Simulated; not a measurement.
# Ba3V2O8, PBE +U: a self-consistent calculation at fixed positions

Program: an electronic-structure code (development build), plane waves with its own PAW datasets. The cell is strained, with displaced atoms. It was generated, and needn't be a real material.

## Input

Lengths are in Å, energies in eV and positions fractional. Keys for the starting density, mixing and convergence are left out.

```yaml
crystal:
  lattice:
    - [2.9074794, 1.55693239, 7.28675901]
    - [-3.03114059, 1.59520588, 7.32812985]
    - [-0.02868478, -3.50746122, 7.39100807]
  atoms:
    - { symbol: Ba, position: [0.99888131, 0.00299956, 0.00331216], spin: 0.0 }
    - { symbol: Ba, position: [0.8005211, 0.79218551, 0.78607265], spin: 0.0 }
    - { symbol: Ba, position: [0.20819485, 0.20336659, 0.20373961], spin: 0.0 }
    - { symbol: V, position: [0.59161407, 0.59814216, 0.59363976], spin: 2.0 }
    - { symbol: V, position: [0.41073455, 0.40114502, 0.40899411], spin: 2.0 }
    - { symbol: O, position: [0.66749587, 0.67075311, 0.66501337], spin: 0.0 }
    - { symbol: O, position: [0.33793526, 0.32688512, 0.32836469], spin: 0.0 }
    - { symbol: O, position: [0.72228816, 0.25638437, 0.71847839], spin: 0.0 }
    - { symbol: O, position: [0.72802061, 0.7191066, 0.25252139], spin: 0.0 }
    - { symbol: O, position: [0.25583362, 0.7240512, 0.7189352], spin: 0.0 }
    - { symbol: O, position: [0.27815854, 0.75054027, 0.27288167], spin: 0.0 }
    - { symbol: O, position: [0.74251174, 0.27942319, 0.27631835], spin: 0.0 }
    - { symbol: O, position: [0.27588536, 0.27483211, 0.75096414], spin: 0.0 }
kpoints:
  mp_grid: { grid: [4, 4, 4], shift: [0.0, 0.5, 0.0] }
magnetization:
  spin_polarized: true
scf:
  occupations: { method: fermi_dirac }
hamiltonian:
  pseudopotentials: { kind: paw }
  xc: pbe
  hubbard:
    projectors: all-electron-ortho-atomic
    sites:
      - { species: V, l: d, u_eff: 4.17 }
      - { species: O, l: p, u_eff: 1.13 }
basis:
  ecutwfc: 420
```

## Result

- Free energy: -28217.3103 eV per cell, -2170.5623 eV per atom (its zero depends on the PAW datasets)
- Energy extrapolated to zero smearing: -28217.3103 eV per cell
- Valence electrons: 104
- k-points at the start of the run: 32
- Spin: collinear, with every site's spin moment under 0.01 μB

Electrons near each atom are the smooth valence density's integral over a sphere (radii in Å: Ba 1.40, V 1.40, O 0.95). The spheres may overlap, only waves up to 11 Å⁻¹ are summed, and the values aren't ionic charges.

| Atom | Electrons |
|---|---|
| Ba 1 | 7.31 |
| Ba 2 | 7.32 |
| Ba 3 | 7.32 |
| V 4 | 15.26 |
| V 5 | 15.01 |
| O 6 | 5.80 |
| O 7 | 5.73 |
| O 8 | 5.71 |
| O 9 | 5.71 |
| O 10 | 5.76 |
| O 11 | 5.69 |
| O 12 | 5.78 |
| O 13 | 5.72 |

Long-wave Fourier components of the smooth valence density, as its integral over the cell times exp(-iG·r), in electrons:

| h k l | d, Å | Re | Im |
|---|---|---|---|
| 1 1 1 | 7.332 | 1.39 | -0.39 |
| 0 1 0 | 5.016 | -16.5 | -0.14 |
| 0 0 1 | 4.987 | -17.3 | -0.08 |
| 1 0 0 | 4.935 | -17.4 | 0.18 |
| 1 0 1 | 4.677 | 10.1 | -0.58 |
| 0 1 1 | 4.676 | 8.74 | -0.82 |
| 1 1 0 | 4.556 | 9.20 | -0.30 |
| 1 1 2 | 3.794 | -16.7 | -0.56 |
| 1 2 1 | 3.753 | -17.2 | -0.35 |
| 2 1 1 | 3.686 | -17.0 | 0.41 |
| 2 2 2 | 3.666 | -25.8 | 0.23 |
| 1 2 2 | 3.378 | 20.9 | -0.29 |
| 2 1 2 | 3.354 | 21.5 | -0.37 |
| 2 2 1 | 3.273 | 20.6 | -0.36 |

This state isn't known to be the ground state.
